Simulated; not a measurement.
# Er2Ni4, HSE06: a self-consistent calculation at fixed positions

Program: an electronic-structure code (development build), plane waves with its own PAW datasets. The cell is a known structure type with other elements put in, at an estimated volume. It was generated, and needn't be a real material.

## Input

Lengths are in Å, energies in eV and positions fractional. Keys for the starting density, mixing and convergence are left out.

```yaml
crystal:
  lattice:
    - [0.0, 3.543992, 3.543992]
    - [3.543992, 0.0, 3.543992]
    - [3.543992, 3.543992, 0.0]
  atoms:
    - { symbol: Er, position: [0.0, 0.0, 0.0] }
    - { symbol: Er, position: [0.25, 0.25, 0.25] }
    - { symbol: Ni, position: [0.625, 0.625, 0.625] }
    - { symbol: Ni, position: [0.125, 0.625, 0.625] }
    - { symbol: Ni, position: [0.625, 0.625, 0.125] }
    - { symbol: Ni, position: [0.625, 0.125, 0.625] }
kpoints:
  mp_grid: { grid: [3, 3, 3], shift: [0, 0, 0] }
magnetization:
  spin_polarized: false
scf:
  occupations: { method: gaussian, width: 0.0261 }
hamiltonian:
  pseudopotentials: { kind: paw }
  xc: hse06
basis:
  ecutwfc: 420
```

## Result

The hybrid ran on the mesh above. Its free energy and density were then corrected to a 5×5×5 mesh, by adding the change that a PBE run showed between the two meshes.

- Free energy: -47519.6618 eV per cell, -7919.9436 eV per atom (its zero depends on the PAW datasets)
- Valence electrons: 116
- k-points at the start of the run: 4
- Spin: not polarised

Electrons near each atom are the smooth valence density's integral over a sphere (radii in Å: Er 1.40, Ni 1.38). The spheres may overlap, only waves up to 11 Å⁻¹ are summed, and the values aren't ionic charges.

| Atom | Electrons |
|---|---|
| Er 1 | 20.13 |
| Er 2 | 20.13 |
| Ni 3 | 17.83 |
| Ni 4 | 17.83 |
| Ni 5 | 17.83 |
| Ni 6 | 17.83 |

Long-wave Fourier components of the smooth valence density, as its integral over the cell times exp(-iG·r), in electrons:

| h k l | d, Å | Re | Im |
|---|---|---|---|
| 0 1 0 | 4.092 | -4.60 | 4.60 |
| 1 0 0 | 4.092 | -4.60 | 4.60 |
| 1 1 1 | 4.092 | -4.60 | -4.60 |
| 0 0 1 | 4.092 | -4.60 | 4.60 |
| 1 2 1 | 2.506 | 25.7 | 0.00 |
| 1 -1 0 | 2.506 | 25.7 | 0.00 |
| 2 1 1 | 2.506 | 25.7 | 0.00 |
| 0 1 -1 | 2.506 | 25.7 | 0.00 |
| 1 0 -1 | 2.506 | 25.7 | 0.00 |
| 1 1 2 | 2.506 | 25.7 | 0.00 |
| 0 2 1 | 2.137 | 26.8 | 26.8 |
| 1 1 -1 | 2.137 | 26.8 | -26.8 |
| 1 2 0 | 2.137 | 26.8 | 26.8 |
| 1 -1 1 | 2.137 | 26.8 | -26.8 |

This state isn't known to be the ground state.
